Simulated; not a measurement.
# Si2CeAg2, r2SCAN with spin-orbit coupling: a self-consistent calculation at fixed positions

Program: an electronic-structure code (development build), plane waves with its own PAW datasets. The cell is strained, with displaced atoms. It was generated, and needn't be a real material.

## Input

Lengths are in Å, energies in eV and positions fractional. Keys for the starting density, mixing and convergence are left out.

```yaml
crystal:
  lattice:
    - [0.022606, 4.24097, -0.025163]
    - [4.283586, 0.022606, 0.024619]
    - [2.122257, 2.163308, -5.352676]
  atoms:
    - { symbol: Si, position: [0.310237, 0.296123, 0.308014] }
    - { symbol: Si, position: [0.638282, 0.633879, 0.700184] }
    - { symbol: Ce, position: [0.000981, 0.026543, 0.992749], spin: 1, spin_axis: [0.34503, 0.3517, -0.87021] }
    - { symbol: Ag, position: [0.752168, 0.322128, 0.473482] }
    - { symbol: Ag, position: [0.193317, 0.634494, 0.552858] }
kpoints:
  mp_grid: { grid: [5, 5, 4], shift: [0.0, 0.0, 0.0] }
magnetization:
  noncollinear: true
  spin_orbit: true
scf:
  occupations: { method: fermi_dirac }
hamiltonian:
  pseudopotentials: { kind: paw_fr }
  xc: r2scan
basis:
  ecutwfc: 500
```

## Result

- Free energy: -23044.3211 eV per cell, -4608.8642 eV per atom (its zero depends on the PAW datasets)
- Energy extrapolated to zero smearing: -23044.2882 eV per cell
- Valence electrons: 58
- k-points at the start of the run: 100
- Spin: spinor wavefunctions
- Total spin moment of the cell: about (0.4, 0.4, -0.9) μB

Electrons near each atom are the smooth valence density's integral over a sphere (radii in Å: Si 1.40, Ce 1.40, Ag 1.40). The spheres may overlap, only waves up to 11 Å⁻¹ are summed, and the values aren't ionic charges. The spin moments are the program's own, under a smooth weight round each atom that overlaps its neighbours', so an atom can show some of a neighbour's spin and they needn't add up to the total.

| Atom | Electrons | Spin moment (x, y, z), μB |
|---|---|---|
| Si 1 | 3.64 | 0.00, 0.00, 0.00 |
| Si 2 | 3.92 | 0.00, 0.00, 0.00 |
| Ce 3 | 9.27 | 0.31, 0.31, -0.77 |
| Ag 4 | 18.74 | 0.00, 0.00, 0.00 |
| Ag 5 | 18.74 | 0.00, 0.00, 0.00 |

Long-wave Fourier components of the smooth valence density, as the integral over the cell of the density times exp(-iG·r), in electrons:

| h k l | d, Å | Re | Im |
|---|---|---|---|
| 0 0 1 | 5.352 | -25.1 | 3.09 |
| 0 1 0 | 3.993 | -11.7 | -3.83 |
| 0 1 1 | 3.961 | 13.9 | -0.81 |
| 1 0 1 | 3.959 | 6.03 | 0.08 |
| 1 0 0 | 3.926 | 9.95 | 0.55 |
| 1 1 1 | 3.030 | -14.8 | -4.71 |
| 1 -1 0 | 2.998 | -16.6 | -0.23 |
| 0 1 -1 | 2.757 | 22.5 | 3.38 |
| 1 0 2 | 2.746 | -1.94 | 0.46 |
| 0 1 2 | 2.726 | 3.06 | 0.03 |
| 1 0 -1 | 2.714 | -4.29 | -2.40 |
| 0 0 2 | 2.676 | 22.3 | -2.95 |
| 1 1 2 | 2.637 | 24.9 | 2.74 |
| 1 1 0 | 2.636 | 18.3 | 4.02 |

This state isn't known to be the ground state. An open f shell has many self-consistent states, and a run often ends in a higher one.
